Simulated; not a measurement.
# O7FZn2Ag4Si2, PBE: a self-consistent calculation at fixed positions

Program: an electronic-structure code (development build), plane waves with its own PAW datasets. The cell is a crystal's, with a point defect. It was generated, and needn't be a real material.

## Input

Lengths are in Å, energies in eV and positions fractional. Keys for the starting density, mixing and convergence are left out.

```yaml
crystal:
  lattice:
    - [7.107499, -0.002877, 0.001769]
    - [-0.002265, 5.587718, 0.015538]
    - [0.024916, 0.015226, 5.477169]
  atoms:
    - { symbol: O, position: [0.27084, 0.782811, 0.331447] }
    - { symbol: F, position: [0.768599, 0.22804, 0.838901] }
    - { symbol: Zn, position: [0.015334, 0.199025, 0.002345] }
    - { symbol: Zn, position: [0.512266, 0.812746, 0.504408] }
    - { symbol: O, position: [0.730112, 0.653764, 0.422602] }
    - { symbol: O, position: [0.232111, 0.356625, 0.93366] }
    - { symbol: O, position: [0.537614, 0.120547, 0.389321] }
    - { symbol: O, position: [0.033857, 0.889993, 0.897767] }
    - { symbol: Ag, position: [0.754487, 0.698248, 0.002215] }
    - { symbol: Ag, position: [0.245359, 0.304379, 0.483498] }
    - { symbol: Si, position: [0.260918, 0.684832, 0.996761] }
    - { symbol: Si, position: [0.755962, 0.317856, 0.497131] }
    - { symbol: O, position: [0.927747, 0.174492, 0.345616] }
    - { symbol: O, position: [0.432236, 0.830586, 0.842469] }
    - { symbol: Ag, position: [0.503172, 0.203212, 0.013492] }
    - { symbol: Ag, position: [0.005874, 0.815168, 0.513176] }
kpoints:
  mp_grid: { grid: [3, 3, 4], shift: [0.5, 0.5, 0.5] }
magnetization:
  spin_polarized: false
scf:
  occupations: { method: fermi_dirac }
  lower_state_search: "off"
hamiltonian:
  pseudopotentials: { kind: paw }
  xc: pbe
basis:
  ecutwfc: 420
```

## Result

- Free energy: -43047.8225 eV per cell, -2690.4889 eV per atom (its zero depends on the PAW datasets)
- Energy extrapolated to zero smearing: -43047.7860 eV per cell
- Valence electrons: 157
- k-points at the start of the run: 18
- Spin: not polarised

Electrons near each atom are the smooth valence density's integral over a sphere (radii in Å: O 0.95, F 0.96, Zn 1.40, Ag 1.40, Si 1.40). The spheres may overlap, only waves up to 11 Å⁻¹ are summed, and the values aren't ionic charges.

| Atom | Electrons |
|---|---|
| O 1 | 5.63 |
| F 2 | 6.74 |
| Zn 3 | 12.27 |
| Zn 4 | 12.31 |
| O 5 | 5.65 |
| O 6 | 5.69 |
| O 7 | 5.66 |
| O 8 | 5.66 |
| Ag 9 | 17.89 |
| Ag 10 | 17.85 |
| Si 11 | 4.33 |
| Si 12 | 4.25 |
| O 13 | 5.75 |
| O 14 | 5.75 |
| Ag 15 | 18.19 |
| Ag 16 | 18.18 |

Long-wave Fourier components of the smooth valence density, as its integral over the cell times exp(-iG·r), in electrons:

| h k l | d, Å | Re | Im |
|---|---|---|---|
| 1 0 0 | 7.107 | 0.79 | 0.66 |
| 0 1 0 | 5.588 | 14.9 | -1.84 |
| 0 0 1 | 5.477 | 1.00 | -1.76 |
| 1 -1 0 | 4.394 | 18.9 | -6.37 |
| 1 1 0 | 4.391 | -17.3 | 6.62 |
| 1 0 1 | 4.348 | -8.10 | 20.5 |
| 1 0 -1 | 4.328 | -5.57 | 15.9 |
| 0 1 1 | 3.922 | -4.81 | -16.4 |
| 0 1 -1 | 3.901 | 0.70 | -17.9 |
| 2 0 0 | 3.554 | 10.5 | -0.86 |
| 1 1 1 | 3.438 | -0.89 | 0.23 |
| 1 -1 -1 | 3.430 | 0.91 | -4.89 |
| 1 -1 1 | 3.425 | -1.75 | -6.46 |
| 1 1 -1 | 3.414 | 0.21 | -7.39 |

This state isn't known to be the ground state.
